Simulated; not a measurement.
# Pt5Sr, r2SCAN: a self-consistent calculation at fixed positions

Program: an electronic-structure code (development build), plane waves with its own PAW datasets. The cell matches entry 1523823 of the Crystallography Open Database, at 1.037 times its volume per atom.

## Input

Lengths are in Å, energies in eV and positions fractional. Keys for the starting density, mixing and convergence are left out.

```yaml
crystal:
  lattice:
    - [5.462191, 0.0, 0.0]
    - [-2.731095, 4.730397, 0.0]
    - [0.0, 0.0, 4.416713]
  atoms:
    - { symbol: Pt, position: [0.5, 0.0, 0.5] }
    - { symbol: Pt, position: [0.5, 0.5, 0.5] }
    - { symbol: Pt, position: [0.0, 0.5, 0.5] }
    - { symbol: Pt, position: [0.3333, 0.6667, 0.0] }
    - { symbol: Pt, position: [0.6666, 0.3333, 0.0] }
    - { symbol: Sr, position: [0.0, 0.0, 0.0] }
kpoints:
  mp_grid: { grid: [4, 4, 4], shift: [0.0, 0.0, 0.5] }
magnetization:
  spin_polarized: false
scf:
  occupations: { method: fermi_dirac, width: 0.1205 }
  lower_state_search: "off"
hamiltonian:
  pseudopotentials: { kind: paw }
  xc: r2scan
basis:
  ecutwfc: 500
```

## Result

- Free energy: -66242.7608 eV per cell, -11040.4601 eV per atom (its zero depends on the PAW datasets)
- Energy extrapolated to zero smearing: -66242.6818 eV per cell
- Valence electrons: 100
- k-points at the start of the run: 14
- Spin: not polarised

Electrons near each atom are the smooth valence density's integral over a sphere (radii in Å: Pt 1.40, Sr 1.40). The spheres may overlap, only waves up to 11 Å⁻¹ are summed, and the values aren't ionic charges.

| Atom | Electrons |
|---|---|
| Pt 1 | 17.06 |
| Pt 2 | 17.06 |
| Pt 3 | 17.06 |
| Pt 4 | 17.05 |
| Pt 5 | 17.05 |
| Sr 6 | 8.06 |

Long-wave Fourier components of the smooth valence density, as its integral over the cell times exp(-iG·r), in electrons:

| h k l | d, Å | Re | Im |
|---|---|---|---|
| 0 1 0 | 4.730 | -22.1 | 0.00 |
| 1 0 0 | 4.730 | -22.1 | 0.00 |
| 1 -1 0 | 4.730 | -22.1 | 0.00 |
| 0 0 1 | 4.417 | -7.35 | 0.00 |
| 0 1 1 | 3.228 | 4.97 | 0.00 |
| 0 1 -1 | 3.228 | 4.97 | 0.00 |
| 1 0 1 | 3.228 | 4.97 | 0.00 |
| 1 0 -1 | 3.228 | 4.97 | 0.00 |
| 1 -1 1 | 3.228 | 4.97 | 0.00 |
| 1 -1 -1 | 3.228 | 4.97 | 0.00 |
| 1 1 0 | 2.731 | 13.7 | 0.01 |
| 1 -2 0 | 2.731 | 13.7 | 0.01 |
| 2 -1 0 | 2.731 | 13.7 | 0.01 |
| 0 2 0 | 2.365 | 19.7 | 0.00 |

This state isn't known to be the ground state.
